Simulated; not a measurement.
# Zn2C4O8, r2SCAN: a self-consistent calculation at fixed positions

Program: an electronic-structure code (development build), plane waves with its own PAW datasets. The cell is a known structure type with other elements put in, at an estimated volume. It was generated, and needn't be a real material.

## Input

Lengths are in Å, energies in eV and positions fractional. Keys for the starting density, mixing and convergence are left out.

```yaml
crystal:
  lattice:
    - [0.0, 3.910033, 3.910033]
    - [3.910033, 0.0, 3.910033]
    - [3.910033, 3.910033, 0.0]
  atoms:
    - { symbol: Zn, position: [0.125, 0.125, 0.125] }
    - { symbol: Zn, position: [0.875, 0.875, 0.875] }
    - { symbol: C, position: [0.5, 0.5, 0.5] }
    - { symbol: C, position: [0.0, 0.5, 0.5] }
    - { symbol: C, position: [0.5, 0.5, 0.0] }
    - { symbol: C, position: [0.5, 0.0, 0.5] }
    - { symbol: O, position: [0.2666, 0.2666, 0.2666] }
    - { symbol: O, position: [0.2998, 0.7334, 0.7334] }
    - { symbol: O, position: [0.2666, 0.2666, 0.7002] }
    - { symbol: O, position: [0.7334, 0.2998, 0.7334] }
    - { symbol: O, position: [0.7002, 0.2666, 0.2666] }
    - { symbol: O, position: [0.7334, 0.7334, 0.7334] }
    - { symbol: O, position: [0.2666, 0.7002, 0.2666] }
    - { symbol: O, position: [0.7334, 0.7334, 0.2998] }
kpoints:
  mp_grid: { grid: [4, 4, 4], shift: [0.0, 0.0, 0.0] }
magnetization:
  spin_polarized: false
scf:
  occupations: { method: gaussian, width: 0.0387 }
  lower_state_search: "off"
hamiltonian:
  pseudopotentials: { kind: paw }
  xc: r2scan
basis:
  ecutwfc: 500
```

## Result

- Free energy: -12174.0837 eV per cell, -869.5774 eV per atom (its zero depends on the PAW datasets)
- Energy extrapolated to zero smearing: -12174.0734 eV per cell
- Valence electrons: 88
- k-points at the start of the run: 8
- Spin: not polarised

Electrons near each atom are the smooth valence density's integral over a sphere (radii in Å: Zn 1.40, C 1.06, O 0.95). The spheres may overlap, only waves up to 11 Å⁻¹ are summed, and the values aren't ionic charges.

| Atom | Electrons |
|---|---|
| Zn 1 | 12.13 |
| Zn 2 | 12.13 |
| C 3 | 3.32 |
| C 4 | 3.32 |
| C 5 | 3.32 |
| C 6 | 3.32 |
| O 7 | 5.64 |
| O 8 | 5.64 |
| O 9 | 5.64 |
| O 10 | 5.64 |
| O 11 | 5.64 |
| O 12 | 5.64 |
| O 13 | 5.64 |
| O 14 | 5.64 |

Long-wave Fourier components of the smooth valence density, as the integral over the cell of the density times exp(-iG·r), in electrons:

| h k l | d, Å | Re | Im |
|---|---|---|---|
| 0 0 1 | 4.515 | 1.81 | 0.00 |
| 0 1 0 | 4.515 | 1.81 | 0.00 |
| 1 0 0 | 4.515 | 1.81 | 0.00 |
| 1 1 1 | 4.515 | -1.81 | 0.00 |
| 0 1 -1 | 2.765 | 17.5 | 0.00 |
| 1 0 -1 | 2.765 | 17.5 | 0.00 |
| 1 1 2 | 2.765 | -17.5 | 0.00 |
| 1 2 1 | 2.765 | -17.5 | 0.00 |
| 1 -1 0 | 2.765 | 17.5 | 0.00 |
| 2 1 1 | 2.765 | -17.5 | 0.00 |
| 0 1 2 | 2.358 | -11.6 | 0.00 |
| 0 2 1 | 2.358 | -11.6 | 0.00 |
| 1 0 2 | 2.358 | -11.6 | 0.00 |
| 1 2 2 | 2.358 | -11.6 | 0.00 |

This state isn't known to be the ground state.
